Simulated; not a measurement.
# C4F4Na4, a composed functional: a self-consistent calculation at fixed positions

Program: an electronic-structure code (development build), plane waves with its own PAW datasets. The cell is a known structure type with other elements put in, then strained and with its atoms displaced. It was generated, and needn't be a real material.

## Input

Lengths are in Å, energies in eV and positions fractional. Keys for the starting density, mixing and convergence are left out.

```yaml
crystal:
  lattice:
    - [-4.061077, -0.010736, 3.423705]
    - [4.059767, 0.004925, 3.422149]
    - [0.00889, 4.943586, 3.418722]
  atoms:
    - { symbol: C, position: [0.708048, 0.977423, 0.501878] }
    - { symbol: C, position: [0.013129, 0.279547, 0.990976] }
    - { symbol: C, position: [0.281086, 0.008981, 0.47101] }
    - { symbol: C, position: [0.993234, 0.732244, 0.032014] }
    - { symbol: F, position: [0.478313, 0.491826, 0.015307] }
    - { symbol: F, position: [0.032661, 0.51454, 0.470609] }
    - { symbol: F, position: [0.510691, 0.522927, 0.480481] }
    - { symbol: F, position: [0.517618, 0.99469, 0.005584] }
    - { symbol: Na, position: [0.673543, 0.313121, 0.275959] }
    - { symbol: Na, position: [0.074431, 0.940301, 0.223034] }
    - { symbol: Na, position: [0.326354, 0.675389, 0.754488] }
    - { symbol: Na, position: [0.890677, 0.070026, 0.754102] }
kpoints:
  mp_grid: { grid: [4, 4, 4], shift: [0.5, 0.5, 0.5] }
magnetization:
  spin_polarized: false
scf:
  occupations: { method: methfessel_paxton, width: 0.0298 }
  lower_state_search: "off"
hamiltonian:
  pseudopotentials: { kind: paw }
  xc: { exchange: { pbe: 0.37, rpw86: 0.63 }, correlation: lyp }
basis:
  ecutwfc: 420
```

## Result

- Free energy: -10213.8180 eV per cell, -851.1515 eV per atom (its zero depends on the PAW datasets)
- Energy extrapolated to zero smearing: -10213.8180 eV per cell
- Valence electrons: 80
- k-points at the start of the run: 32
- Spin: not polarised

Electrons near each atom are the smooth valence density's integral over a sphere (radii in Å: C 1.06, F 0.96, Na 1.40). The spheres may overlap, only waves up to 11 Å⁻¹ are summed, and the values aren't ionic charges.

| Atom | Electrons |
|---|---|
| C 1 | 3.21 |
| C 2 | 3.16 |
| C 3 | 3.11 |
| C 4 | 3.13 |
| F 5 | 6.59 |
| F 6 | 6.59 |
| F 7 | 6.60 |
| F 8 | 6.63 |
| Na 9 | 9.50 |
| Na 10 | 9.28 |
| Na 11 | 9.45 |
| Na 12 | 9.14 |

Long-wave Fourier components of the smooth valence density, as its integral over the cell times exp(-iG·r), in electrons:

| h k l | d, Å | Re | Im |
|---|---|---|---|
| 0 0 1 | 4.947 | 0.59 | -3.60 |
| 1 0 0 | 4.634 | -2.44 | 0.23 |
| 0 1 1 | 4.628 | 0.64 | 1.04 |
| 0 1 0 | 4.624 | 0.13 | 0.98 |
| 1 0 1 | 4.620 | 1.09 | -1.95 |
| 1 -1 0 | 4.060 | -2.12 | 4.14 |
| 1 1 1 | 3.423 | -0.56 | 1.12 |
| 1 -1 -1 | 3.144 | 24.0 | 1.63 |
| 1 -1 1 | 3.132 | -20.8 | -0.61 |
| 1 1 0 | 2.817 | 23.7 | 3.25 |
| 1 1 2 | 2.812 | -25.8 | -0.43 |
| 1 0 -1 | 2.795 | -7.83 | -0.46 |
| 0 1 2 | 2.791 | -9.64 | -2.95 |
| 0 1 -1 | 2.788 | 13.2 | -1.15 |

This state isn't known to be the ground state.
